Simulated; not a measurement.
# Re2Bi2Sr, PBE: a self-consistent calculation at fixed positions

Program: an electronic-structure code (development build), plane waves with its own PAW datasets. The cell is a known structure type with other elements put in, then strained and with its atoms displaced. It was generated, and needn't be a real material.

## Input

Lengths are in Å, energies in eV and positions fractional. Keys for the starting density, mixing and convergence are left out.

```yaml
crystal:
  lattice:
    - [0.005843, 4.757793, -0.000181]
    - [4.846164, 0.005843, -0.068614]
    - [2.504624, 2.382026, -5.463188]
  atoms:
    - { symbol: Re, position: [0.370437, 0.381348, 0.223913] }
    - { symbol: Re, position: [0.588632, 0.638253, 0.759519] }
    - { symbol: Bi, position: [0.716662, 0.229543, 0.512357] }
    - { symbol: Bi, position: [0.256732, 0.75362, 0.501674] }
    - { symbol: Sr, position: [0.008435, 0.999179, 0.01652] }
kpoints:
  mp_grid: { grid: [4, 4, 4], shift: [0.5, 0.0, 0.0] }
magnetization:
  spin_polarized: false
scf:
  occupations: { method: fermi_dirac }
  lower_state_search: "off"
hamiltonian:
  pseudopotentials: { kind: paw }
  xc: pbe
basis:
  ecutwfc: 420
```

## Result

- Free energy: -50070.4029 eV per cell, -10014.0806 eV per atom (its zero depends on the PAW datasets)
- Energy extrapolated to zero smearing: -50070.3299 eV per cell
- Valence electrons: 70
- k-points at the start of the run: 32
- Spin: not polarised

Electrons near each atom are the smooth valence density's integral over a sphere (radii in Å: Re 1.40, Bi 1.40, Sr 1.40). The spheres may overlap, only waves up to 11 Å⁻¹ are summed, and the values aren't ionic charges.

| Atom | Electrons |
|---|---|
| Re 1 | 13.59 |
| Re 2 | 13.73 |
| Bi 3 | 13.09 |
| Bi 4 | 13.09 |
| Sr 5 | 8.04 |

Long-wave Fourier components of the smooth valence density, as its integral over the cell times exp(-iG·r), in electrons:

| h k l | d, Å | Re | Im |
|---|---|---|---|
| 0 0 1 | 5.427 | -13.7 | 0.41 |
| 0 1 1 | 4.472 | -12.3 | -0.50 |
| 0 1 0 | 4.378 | -7.28 | 1.09 |
| 1 0 1 | 4.358 | -7.28 | -3.85 |
| 1 0 0 | 4.357 | -13.3 | -2.80 |
| 1 1 1 | 3.399 | 6.04 | -0.21 |
| 1 -1 0 | 3.390 | 5.44 | 2.64 |
| 0 1 2 | 2.939 | 12.8 | -0.58 |
| 1 1 2 | 2.907 | 21.6 | 0.03 |
| 1 -1 -1 | 2.902 | 23.2 | 1.84 |
| 1 0 2 | 2.880 | 12.8 | 1.13 |
| 1 0 -1 | 2.880 | 15.3 | 1.22 |
| 0 1 -1 | 2.860 | 12.7 | -0.83 |
| 1 1 0 | 2.855 | 20.0 | 1.85 |

This state isn't known to be the ground state.
